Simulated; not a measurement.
# Ta4B8, PBE: a self-consistent calculation at fixed positions

Program: an electronic-structure code (development build), plane waves with its own PAW datasets. The cell is disordered. It was generated, and needn't be a real material.

## Input

Lengths are in Å, energies in eV and positions fractional. Keys for the starting density, mixing and convergence are left out.

```yaml
crystal:
  lattice:
    - [4.80605, -0.43923, 0.506953]
    - [-0.466365, 5.248935, 0.28437]
    - [-0.063805, 1.116171, 4.751856]
  atoms:
    - { symbol: Ta, position: [0.934173, 0.988145, 0.453475] }
    - { symbol: Ta, position: [0.534424, 0.374752, 0.860267] }
    - { symbol: Ta, position: [0.398275, 0.806701, 0.498533] }
    - { symbol: Ta, position: [0.155365, 0.909177, 0.965361] }
    - { symbol: B, position: [0.000633, 0.503012, 0.841251] }
    - { symbol: B, position: [0.664211, 0.378733, 0.40843] }
    - { symbol: B, position: [0.378502, 0.58302, 0.157091] }
    - { symbol: B, position: [0.738743, 0.640719, 0.095061] }
    - { symbol: B, position: [0.900076, 0.20636, 0.766964] }
    - { symbol: B, position: [0.093851, 0.484344, 0.420722] }
    - { symbol: B, position: [0.304373, 0.251346, 0.527606] }
    - { symbol: B, position: [0.684901, 0.010115, 0.0898] }
kpoints:
  mp_grid: { grid: [4, 4, 4], shift: [0.0, 0.5, 0.5] }
magnetization:
  spin_polarized: false
scf:
  occupations: { method: fermi_dirac, width: 0.0227 }
hamiltonian:
  pseudopotentials: { kind: paw }
  xc: pbe
basis:
  ecutwfc: 420
```

## Result

- Free energy: -40968.0708 eV per cell, -3414.0059 eV per atom (its zero depends on the PAW datasets)
- Energy extrapolated to zero smearing: -40968.0665 eV per cell
- Valence electrons: 76
- k-points at the start of the run: 32
- Spin: not polarised

Electrons near each atom are the smooth valence density's integral over a sphere (radii in Å: Ta 1.40, B 1.15). The spheres may overlap, only waves up to 11 Å⁻¹ are summed, and the values aren't ionic charges.

| Atom | Electrons |
|---|---|
| Ta 1 | 11.85 |
| Ta 2 | 12.04 |
| Ta 3 | 11.92 |
| Ta 4 | 11.98 |
| B 5 | 3.03 |
| B 6 | 3.16 |
| B 7 | 3.41 |
| B 8 | 3.38 |
| B 9 | 3.56 |
| B 10 | 3.29 |
| B 11 | 3.46 |
| B 12 | 3.26 |

Long-wave Fourier components of the smooth valence density, as the integral over the cell of the density times exp(-iG·r), in electrons:

| h k l | d, Å | Re | Im |
|---|---|---|---|
| 0 1 0 | 4.963 | 8.16 | 4.94 |
| 1 0 0 | 4.744 | -1.65 | -5.31 |
| 0 0 1 | 4.649 | -2.85 | 4.59 |
| 0 1 1 | 4.047 | 0.48 | -7.56 |
| 1 -1 0 | 3.832 | 4.26 | -5.38 |
| 1 0 1 | 3.546 | 0.04 | -3.01 |
| 1 -1 -1 | 3.167 | -4.86 | -14.2 |
| 1 0 -1 | 3.133 | -2.42 | 2.54 |
| 1 1 0 | 3.131 | 18.8 | -1.74 |
| 1 1 1 | 2.998 | 2.16 | 6.10 |
| 0 1 -1 | 2.979 | -10.3 | 0.41 |
| 1 -1 1 | 2.784 | 7.32 | -12.8 |
| 0 2 1 | 2.523 | -2.31 | -1.43 |
| 0 2 0 | 2.481 | 4.81 | 12.4 |

This state isn't known to be the ground state.
